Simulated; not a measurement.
# O6V2Ga2, r2SCAN: a self-consistent calculation at fixed positions

Program: an electronic-structure code (development build), plane waves with its own PAW datasets. The cell is a known structure type with other elements put in, then strained and with its atoms displaced. It was generated, and needn't be a real material.

## Input

Lengths are in Å, energies in eV and positions fractional. Keys for the starting density, mixing and convergence are left out.

```yaml
crystal:
  lattice:
    - [2.695968, 4.333256, 0.082784]
    - [-2.440601, 4.185819, -0.012963]
    - [-2.425502, 1.38832, 5.192157]
  atoms:
    - { symbol: O, position: [0.949263, 0.498725, 0.748859] }
    - { symbol: O, position: [0.553956, 0.196282, 0.75433] }
    - { symbol: O, position: [0.249048, 0.799394, 0.749] }
    - { symbol: O, position: [0.049083, 0.498221, 0.249306] }
    - { symbol: O, position: [0.454041, 0.795575, 0.250696] }
    - { symbol: O, position: [0.751783, 0.197399, 0.248562] }
    - { symbol: V, position: [0.001409, 0.001972, 0.999821] }
    - { symbol: V, position: [0.500742, 0.997564, 0.501286] }
    - { symbol: Ga, position: [0.246358, 0.500681, 0.748881] }
    - { symbol: Ga, position: [0.751804, 0.500549, 0.248663] }
kpoints:
  mp_grid: { grid: [4, 5, 4], shift: [0.5, 0.5, 0.0] }
magnetization:
  spin_polarized: false
scf:
  occupations: { method: fermi_dirac }
  lower_state_search: "off"
hamiltonian:
  pseudopotentials: { kind: paw }
  xc: r2scan
basis:
  ecutwfc: 500
```

## Result

- Free energy: -16817.3931 eV per cell, -1681.7393 eV per atom (its zero depends on the PAW datasets)
- Energy extrapolated to zero smearing: -16817.1420 eV per cell
- Valence electrons: 88
- k-points at the start of the run: 40
- Spin: not polarised

Electrons near each atom are the smooth valence density's integral over a sphere (radii in Å: O 0.95, V 1.40, Ga 1.40). The spheres may overlap, only waves up to 11 Å⁻¹ are summed, and the values aren't ionic charges.

| Atom | Electrons |
|---|---|
| O 1 | 5.96 |
| O 2 | 5.91 |
| O 3 | 6.06 |
| O 4 | 5.97 |
| O 5 | 5.95 |
| O 6 | 6.04 |
| V 7 | 11.85 |
| V 8 | 11.83 |
| Ga 9 | 16.74 |
| Ga 10 | 16.87 |

Long-wave Fourier components of the smooth valence density, as its integral over the cell times exp(-iG·r), in electrons:

| h k l | d, Å | Re | Im |
|---|---|---|---|
| 0 0 1 | 5.225 | 0.14 | 0.09 |
| 1 0 0 | 4.380 | 0.45 | 0.27 |
| 0 1 1 | 4.107 | 0.05 | -0.26 |
| 1 1 0 | 4.090 | -0.33 | -0.39 |
| 1 0 -1 | 3.842 | -5.16 | 0.06 |
| 0 1 0 | 3.796 | -4.97 | 0.12 |
| 1 1 1 | 3.762 | -5.02 | -0.07 |
| 1 0 1 | 3.019 | 37.8 | 0.21 |
| 1 1 -1 | 2.861 | 36.7 | -0.01 |
| 0 1 2 | 2.858 | 36.8 | 0.23 |
| 0 0 2 | 2.613 | -26.7 | -0.33 |
| 1 -1 -1 | 2.564 | 19.2 | 0.28 |
| 0 1 -1 | 2.559 | 0.08 | -0.57 |
| 2 1 0 | 2.545 | 19.3 | -0.13 |

This state isn't known to be the ground state.
